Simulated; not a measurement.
# Si4Mg8, r2SCAN: a self-consistent calculation at fixed positions

Program: an electronic-structure code (development build), plane waves with its own PAW datasets. The cell is a crystal's, with a point defect. It was generated, and needn't be a real material.

## Input

Lengths are in Å, energies in eV and positions fractional. Keys for the starting density, mixing and convergence are left out.

```yaml
crystal:
  lattice:
    - [-3.310128, 3.161251, 6.604745]
    - [3.018645, -3.201492, 6.479125]
    - [3.192664, 3.209649, -0.082931]
  atoms:
    - { symbol: Si, position: [0.999483, 0.999354, 0.989129] }
    - { symbol: Mg, position: [0.998433, 0.502561, 0.478326] }
    - { symbol: Si, position: [0.515562, 0.995902, 0.51566] }
    - { symbol: Si, position: [0.503037, 0.528816, 0.967835] }
    - { symbol: Mg, position: [0.137651, 0.107321, 0.544948] }
    - { symbol: Mg, position: [0.107568, 0.643612, 0.988272] }
    - { symbol: Mg, position: [0.607009, 0.145599, 0.99383] }
    - { symbol: Si, position: [0.624883, 0.646002, 0.493583] }
    - { symbol: Mg, position: [0.408023, 0.371925, 0.479732] }
    - { symbol: Mg, position: [0.354503, 0.90243, 0.987725] }
    - { symbol: Mg, position: [0.842807, 0.38807, 0.034919] }
    - { symbol: Mg, position: [0.90699, 0.837566, 0.469154] }
kpoints:
  mp_grid: { grid: [3, 3, 4], shift: [0.0, 0.0, 0.5] }
magnetization:
  spin_polarized: false
scf:
  occupations: { method: fermi_dirac }
  lower_state_search: "off"
hamiltonian:
  pseudopotentials: { kind: paw }
  xc: r2scan
basis:
  ecutwfc: 500
```

## Result

- Free energy: -17964.9619 eV per cell, -1497.0802 eV per atom (its zero depends on the PAW datasets)
- Energy extrapolated to zero smearing: -17964.8902 eV per cell
- Valence electrons: 96
- k-points at the start of the run: 18
- Spin: not polarised

Electrons near each atom are the smooth valence density's integral over a sphere (radii in Å: Si 1.40, Mg 1.40). The spheres may overlap, only waves up to 11 Å⁻¹ are summed, and the values aren't ionic charges.

| Atom | Electrons |
|---|---|
| Si 1 | 3.30 |
| Mg 2 | 9.17 |
| Si 3 | 3.28 |
| Si 4 | 3.26 |
| Mg 5 | 8.92 |
| Mg 6 | 8.97 |
| Mg 7 | 8.89 |
| Si 8 | 3.05 |
| Mg 9 | 8.88 |
| Mg 10 | 8.93 |
| Mg 11 | 8.93 |
| Mg 12 | 8.97 |

Long-wave Fourier components of the smooth valence density, as its integral over the cell times exp(-iG·r), in electrons:

| h k l | d, Å | Re | Im |
|---|---|---|---|
| 1 0 0 | 7.495 | 9.17 | -3.83 |
| 0 1 0 | 7.303 | -1.86 | -1.84 |
| 1 1 0 | 6.537 | -3.86 | 5.60 |
| 0 0 1 | 4.525 | 0.37 | -0.90 |
| 1 -1 0 | 4.486 | -12.0 | -14.8 |
| 2 1 0 | 3.963 | -10.8 | -3.35 |
| 1 0 -1 | 3.901 | -14.0 | 6.00 |
| 0 1 -1 | 3.891 | 2.80 | -2.41 |
| 1 2 0 | 3.878 | -0.75 | -8.66 |
| 1 0 1 | 3.847 | -5.88 | 2.80 |
| 0 1 1 | 3.804 | 3.38 | 6.28 |
| 1 1 -1 | 3.785 | 10.2 | -7.40 |
| 2 0 0 | 3.747 | 16.7 | 4.04 |
| 1 1 1 | 3.659 | 15.1 | -5.15 |

This state isn't known to be the ground state.
